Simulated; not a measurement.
# Tm4InGe4Ni2, r2SCAN: a self-consistent calculation at fixed positions

Program: an electronic-structure code (development build), plane waves with its own PAW datasets. The cell is strained, with displaced atoms. It was generated, and needn't be a real material.

## Input

Lengths are in Å, energies in eV and positions fractional. Keys for the starting density, mixing and convergence are left out.

```yaml
crystal:
  lattice:
    - [0.132254, 4.130981, 0.045395]
    - [7.57327, -1.823885, 0.066921]
    - [2.134365, -0.001662, -6.505608]
  atoms:
    - { symbol: Tm, position: [0.430308, 0.801656, 0.379799] }
    - { symbol: Tm, position: [0.577904, 0.171209, 0.591965] }
    - { symbol: Tm, position: [0.346098, 0.690626, 0.943884] }
    - { symbol: Tm, position: [0.657357, 0.308277, 0.080918] }
    - { symbol: In, position: [0.001297, 0.993365, 0.014418] }
    - { symbol: Ge, position: [0.212258, 0.42512, 0.75065] }
    - { symbol: Ge, position: [0.790603, 0.611567, 0.217838] }
    - { symbol: Ge, position: [0.083476, 0.135392, 0.349888] }
    - { symbol: Ge, position: [0.943724, 0.882512, 0.706994] }
    - { symbol: Ni, position: [0.16613, 0.411072, 0.374058] }
    - { symbol: Ni, position: [0.787889, 0.585808, 0.628705] }
kpoints:
  mp_grid: { grid: [5, 3, 3], shift: [0.5, 0.0, 0.5] }
magnetization:
  spin_polarized: false
scf:
  occupations: { method: fermi_dirac }
  lower_state_search: standard
hamiltonian:
  pseudopotentials: { kind: paw }
  xc: r2scan
basis:
  ecutwfc: 500
```

## Result

- Free energy: -86207.7227 eV per cell, -7837.0657 eV per atom (its zero depends on the PAW datasets)
- Energy extrapolated to zero smearing: -86207.1045 eV per cell
- Valence electrons: 197
- k-points at the start of the run: 23
- Spin: not polarised

Electrons near each atom are the smooth valence density's integral over a sphere (radii in Å: Tm 1.40, In 1.40, Ge 1.40, Ni 1.38). The spheres may overlap, only waves up to 11 Å⁻¹ are summed, and the values aren't ionic charges.

| Atom | Electrons |
|---|---|
| Tm 1 | 20.96 |
| Tm 2 | 21.00 |
| Tm 3 | 21.14 |
| Tm 4 | 20.98 |
| In 5 | 11.63 |
| Ge 6 | 13.15 |
| Ge 7 | 13.28 |
| Ge 8 | 13.47 |
| Ge 9 | 13.29 |
| Ni 10 | 17.88 |
| Ni 11 | 17.71 |

Long-wave Fourier components of the smooth valence density, as its integral over the cell times exp(-iG·r), in electrons:

| h k l | d, Å | Re | Im |
|---|---|---|---|
| 0 1 0 | 7.274 | -19.3 | 3.07 |
| 0 0 1 | 6.529 | -15.4 | -4.45 |
| 0 1 1 | 5.805 | -12.1 | 8.81 |
| 0 1 -1 | 4.263 | 2.80 | 6.24 |
| 1 0 0 | 4.039 | -6.51 | 0.85 |
| 1 -1 0 | 3.900 | -5.65 | 3.77 |
| 0 2 1 | 3.684 | 0.97 | 18.0 |
| 0 2 0 | 3.637 | -19.2 | -5.17 |
| 1 0 1 | 3.537 | -4.16 | 3.09 |
| 1 -1 -1 | 3.507 | -8.93 | -6.98 |
| 0 1 2 | 3.383 | -11.7 | -2.92 |
| 1 0 -1 | 3.342 | 4.29 | -1.15 |
| 0 0 2 | 3.265 | 4.57 | -2.90 |
| 1 1 0 | 3.251 | 11.2 | -2.54 |

This state isn't known to be the ground state.
